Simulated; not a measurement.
# Cl4Rb2Ti, a composed functional: a self-consistent calculation at fixed positions

Program: an electronic-structure code (development build), plane waves with its own PAW datasets. The cell is a known structure type with other elements put in, at an estimated volume. It was generated, and needn't be a real material.

## Input

Lengths are in Å, energies in eV and positions fractional. Keys for the starting density, mixing and convergence are left out.

```yaml
crystal:
  lattice:
    - [0.0, 5.08680796, 0.0]
    - [5.08680796, 0.0, 0.0]
    - [2.54340348, 2.54340348, -8.12881995]
  atoms:
    - { symbol: Cl, position: [0.1546, 0.1546, 0.6908] }
    - { symbol: Cl, position: [0.8454, 0.8454, 0.3092] }
    - { symbol: Rb, position: [0.3551, 0.3551, 0.2898] }
    - { symbol: Rb, position: [0.6449, 0.6449, 0.7102] }
    - { symbol: Cl, position: [0.5, 0.0, 0.0] }
    - { symbol: Cl, position: [0.0, 0.5, 0.0] }
    - { symbol: Ti, position: [0.0, 0.0, 0.0] }
kpoints:
  mp_grid: { grid: [2, 2, 1], shift: [0, 0, 0] }
magnetization:
  spin_polarized: false
scf:
  occupations: { method: fermi_dirac }
hamiltonian:
  pseudopotentials: { kind: paw }
  xc:
    exchange: pbe
    correlation: pbe
    exx: { coeff: 0.422, omega: 0.186 }
basis:
  ecutwfc: 420
```

## Result

The hybrid ran on the mesh above. Its free energy and density were then corrected to a 4×4×3 mesh, by adding the change that a PBE run showed between the two meshes.

- Free energy: -13376.9725 eV per cell, -1910.9961 eV per atom (its zero depends on the PAW datasets)
- Valence electrons: 58
- k-points at the start of the run: 3
- Spin: not polarised

Electrons near each atom are the smooth valence density's integral over a sphere (radii in Å: Cl 1.28, Rb 1.40, Ti 1.40). The spheres may overlap, only waves up to 11 Å⁻¹ are summed, and the values aren't ionic charges.

| Atom | Electrons |
|---|---|
| Cl 1 | 6.27 |
| Cl 2 | 6.27 |
| Rb 3 | 7.44 |
| Rb 4 | 7.44 |
| Cl 5 | 6.32 |
| Cl 6 | 6.32 |
| Ti 7 | 10.71 |

Long-wave Fourier components of the smooth valence density, as its integral over the cell times exp(-iG·r), in electrons:

| h k l | d, Å | Re | Im |
|---|---|---|---|
| 0 0 1 | 8.129 | 15.2 | 0.00 |
| 0 1 0 | 4.855 | 7.95 | 0.00 |
| 0 1 1 | 4.855 | 7.95 | 0.00 |
| 1 0 0 | 4.855 | 7.95 | 0.00 |
| 1 0 1 | 4.855 | 7.95 | 0.00 |
| 0 0 2 | 4.064 | 1.20 | 0.00 |
| 0 1 -1 | 3.709 | 8.97 | 0.00 |
| 1 0 -1 | 3.709 | 8.97 | 0.00 |
| 0 1 2 | 3.709 | 8.99 | 0.00 |
| 1 0 2 | 3.709 | 8.99 | 0.00 |
| 1 1 1 | 3.597 | 18.3 | 0.00 |
| 1 -1 0 | 3.597 | 18.7 | 0.00 |
| 1 1 0 | 3.289 | -5.63 | 0.00 |
| 1 1 2 | 3.289 | -5.62 | 0.00 |

A later search on this cell and these settings reached a state 76 meV per atom lower, so the state above isn't the ground state.
